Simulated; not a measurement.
# Y2, r2SCAN: a self-consistent calculation at fixed positions

Program: an electronic-structure code (development build), plane waves with its own PAW datasets. The cell matches entry 1539818 of the Crystallography Open Database, at 1.016 times its volume per atom.

## Input

Lengths are in Å, energies in eV and positions fractional. Keys for the starting density, mixing and convergence are left out.

```yaml
crystal:
  lattice:
    - [1.835313, 3.178854, 0.0]
    - [-1.835313, 3.178854, 0.0]
    - [0.0, 0.0, 5.777504]
  atoms:
    - { symbol: "Y", position: [0.3333, 0.3334, 0.25] }
    - { symbol: "Y", position: [0.6666, 0.6667, 0.75] }
kpoints:
  mp_grid: { grid: [6, 6, 3], shift: [0.0, 0.0, 0.5] }
magnetization:
  spin_polarized: false
scf:
  occupations: { method: fermi_dirac }
  lower_state_search: "off"
hamiltonian:
  pseudopotentials: { kind: paw }
  xc: r2scan
basis:
  ecutwfc: 500
```

## Result

- Free energy: -7719.4853 eV per cell, -3859.7427 eV per atom (its zero depends on the PAW datasets)
- Energy extrapolated to zero smearing: -7719.4330 eV per cell
- Valence electrons: 22
- k-points at the start of the run: 26
- Spin: not polarised

Electrons near each atom are the smooth valence density's integral over a sphere (radii in Å: Y 1.40). The spheres may overlap, only waves up to 11 Å⁻¹ are summed, and the values aren't ionic charges.

| Atom | Electrons |
|---|---|
| Y 1 | 8.80 |
| Y 2 | 8.80 |

Long-wave Fourier components of the smooth valence density, as its integral over the cell times exp(-iG·r), in electrons:

| h k l | d, Å | Re | Im |
|---|---|---|---|
| 0 1 0 | 3.179 | -5.49 | 0.00 |
| 1 0 0 | 3.179 | -5.49 | 0.00 |
| 1 1 0 | 3.179 | -5.48 | 0.00 |
| 0 0 2 | 2.889 | -9.83 | 0.00 |
| 0 1 1 | 2.785 | -8.18 | 0.00 |
| 0 1 -1 | 2.785 | 8.18 | 0.00 |
| 1 0 1 | 2.785 | -8.18 | 0.00 |
| 1 0 -1 | 2.785 | 8.18 | 0.00 |
| 1 1 1 | 2.785 | 8.19 | 0.00 |
| 1 1 -1 | 2.785 | -8.19 | 0.00 |
| 0 1 2 | 2.138 | 3.36 | 0.00 |
| 0 1 -2 | 2.138 | 3.36 | 0.00 |
| 1 0 2 | 2.138 | 3.36 | 0.00 |
| 1 0 -2 | 2.138 | 3.36 | 0.00 |

This state isn't known to be the ground state.
